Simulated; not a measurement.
# Tb2Ru2As2O2, a composed functional: a self-consistent calculation at fixed positions

Program: an electronic-structure code (development build), plane waves with its own PAW datasets. The cell matches entry 4329930 of the Crystallography Open Database, at 0.976 times its volume per atom.

## Input

Lengths are in Å, energies in eV and positions fractional. Keys for the starting density, mixing and convergence are left out.

```yaml
crystal:
  lattice:
    - [3.992893, 0.0, 0.0]
    - [0.0, 3.992893, 0.0]
    - [0.0, 0.0, 8.005843]
  atoms:
    - { symbol: Tb, position: [0.25, 0.25, 0.13338] }
    - { symbol: Tb, position: [0.75, 0.75, 0.86662] }
    - { symbol: Ru, position: [0.75, 0.25, 0.5] }
    - { symbol: Ru, position: [0.25, 0.75, 0.5] }
    - { symbol: As, position: [0.25, 0.25, 0.6664] }
    - { symbol: As, position: [0.75, 0.75, 0.3336] }
    - { symbol: O, position: [0.75, 0.25, 0.0] }
    - { symbol: O, position: [0.25, 0.75, 0.0] }
kpoints:
  mp_grid: { grid: [5, 5, 3], shift: [0.0, 0.0, 0.5] }
magnetization:
  spin_polarized: false
scf:
  occupations: { method: gaussian, width: 0.0268 }
  lower_state_search: "off"
hamiltonian:
  pseudopotentials: { kind: paw }
  xc: { exchange: slater, correlation: pbe }
basis:
  ecutwfc: 420
```

## Result

- Free energy: -41304.4265 eV per cell, -5163.0533 eV per atom (its zero depends on the PAW datasets)
- Energy extrapolated to zero smearing: -41304.4097 eV per cell
- Valence electrons: 112
- k-points at the start of the run: 12
- Spin: not polarised

Electrons near each atom are the smooth valence density's integral over a sphere (radii in Å: Tb 1.40, Ru 1.40, As 1.40, O 0.95). The spheres may overlap, only waves up to 11 Å⁻¹ are summed, and the values aren't ionic charges.

| Atom | Electrons |
|---|---|
| Tb 1 | 17.00 |
| Tb 2 | 17.00 |
| Ru 3 | 15.45 |
| Ru 4 | 15.45 |
| As 5 | 14.54 |
| As 6 | 14.54 |
| O 7 | 5.62 |
| O 8 | 5.62 |

Long-wave Fourier components of the smooth valence density, as the integral over the cell of the density times exp(-iG·r), in electrons:

| h k l | d, Å | Re | Im |
|---|---|---|---|
| 0 0 1 | 8.006 | -8.82 | 0.00 |
| 0 0 2 | 4.003 | 19.5 | 0.00 |
| 0 1 1 | 3.573 | -0.26 | 0.00 |
| 0 1 -1 | 3.573 | 0.26 | 0.00 |
| 1 0 1 | 3.573 | -0.26 | 0.00 |
| 1 0 -1 | 3.573 | 0.26 | 0.00 |
| 0 1 2 | 2.827 | -38.7 | 0.00 |
| 0 1 -2 | 2.827 | 38.7 | 0.00 |
| 1 0 2 | 2.827 | -38.7 | 0.00 |
| 1 0 -2 | 2.827 | 38.7 | 0.00 |
| 1 1 0 | 2.823 | -14.6 | 0.00 |
| 1 -1 0 | 2.823 | 14.6 | 0.00 |
| 0 0 3 | 2.669 | -7.47 | 0.00 |
| 1 1 1 | 2.663 | -13.7 | 0.00 |

This state isn't known to be the ground state. Spin polarisation was switched off, and a magnetic state may lie much lower.
